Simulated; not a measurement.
# Cu2O2, B3LYP: a self-consistent calculation at fixed positions

Program: an electronic-structure code (development build), plane waves with its own PAW datasets. The cell matches entry 9015924 of the Crystallography Open Database, at 1.004 times its volume per atom.

## Input

Lengths are in Å, energies in eV and positions fractional. Keys for the starting density, mixing and convergence are left out.

```yaml
crystal:
  lattice:
    - [2.344827, 1.716763, 0.0]
    - [2.344827, -1.716763, 0.0]
    - [0.830884, 0.0, -5.069127]
  atoms:
    - { symbol: Cu, position: [0.5, 0.0, 0.0] }
    - { symbol: Cu, position: [0.0, 0.5, 0.5] }
    - { symbol: O, position: [0.4281, 0.5719, 0.75] }
    - { symbol: O, position: [0.5719, 0.4281, 0.25] }
kpoints:
  mp_grid: { grid: [5, 5, 2], shift: [0, 0, 0] }
magnetization:
  spin_polarized: false
scf:
  occupations: { method: gaussian, width: 0.1717 }
hamiltonian:
  pseudopotentials: { kind: paw }
  xc: b3lyp
basis:
  ecutwfc: 420
```

## Result

The hybrid ran on the mesh above. Its free energy and density were then corrected to a 6×6×4 mesh, by adding the change that a BLYP run showed between the two meshes.

- Free energy: -14399.9831 eV per cell, -3599.9958 eV per atom (its zero depends on the PAW datasets)
- Valence electrons: 50
- k-points at the start of the run: 18
- Spin: not polarised

Electrons near each atom are the smooth valence density's integral over a sphere (radii in Å: Cu 1.40, O 0.95). The spheres may overlap, only waves up to 11 Å⁻¹ are summed, and the values aren't ionic charges.

| Atom | Electrons |
|---|---|
| Cu 1 | 19.06 |
| Cu 2 | 19.06 |
| O 3 | 5.70 |
| O 4 | 5.70 |

Long-wave Fourier components of the smooth valence density, as its integral over the cell times exp(-iG·r), in electrons:

| h k l | d, Å | Re | Im |
|---|---|---|---|
| 0 1 0 | 2.757 | -7.52 | 0.00 |
| 1 0 0 | 2.757 | -7.52 | 0.00 |
| 0 0 2 | 2.535 | 18.8 | 0.00 |
| 0 1 1 | 2.527 | 23.2 | 0.00 |
| 1 0 1 | 2.527 | -23.2 | 0.00 |
| 0 1 -1 | 2.330 | 28.6 | 0.00 |
| 1 0 -1 | 2.330 | -28.6 | 0.00 |
| 1 1 0 | 2.314 | -18.1 | 0.00 |
| 0 1 2 | 1.963 | 5.29 | 0.00 |
| 1 0 2 | 1.963 | 5.29 | 0.00 |
| 1 1 2 | 1.866 | -27.1 | 0.00 |
| 0 1 -2 | 1.782 | 4.58 | 0.00 |
| 1 0 -2 | 1.782 | 4.58 | 0.00 |
| 1 -1 0 | 1.717 | -17.1 | 0.00 |

This state isn't known to be the ground state.
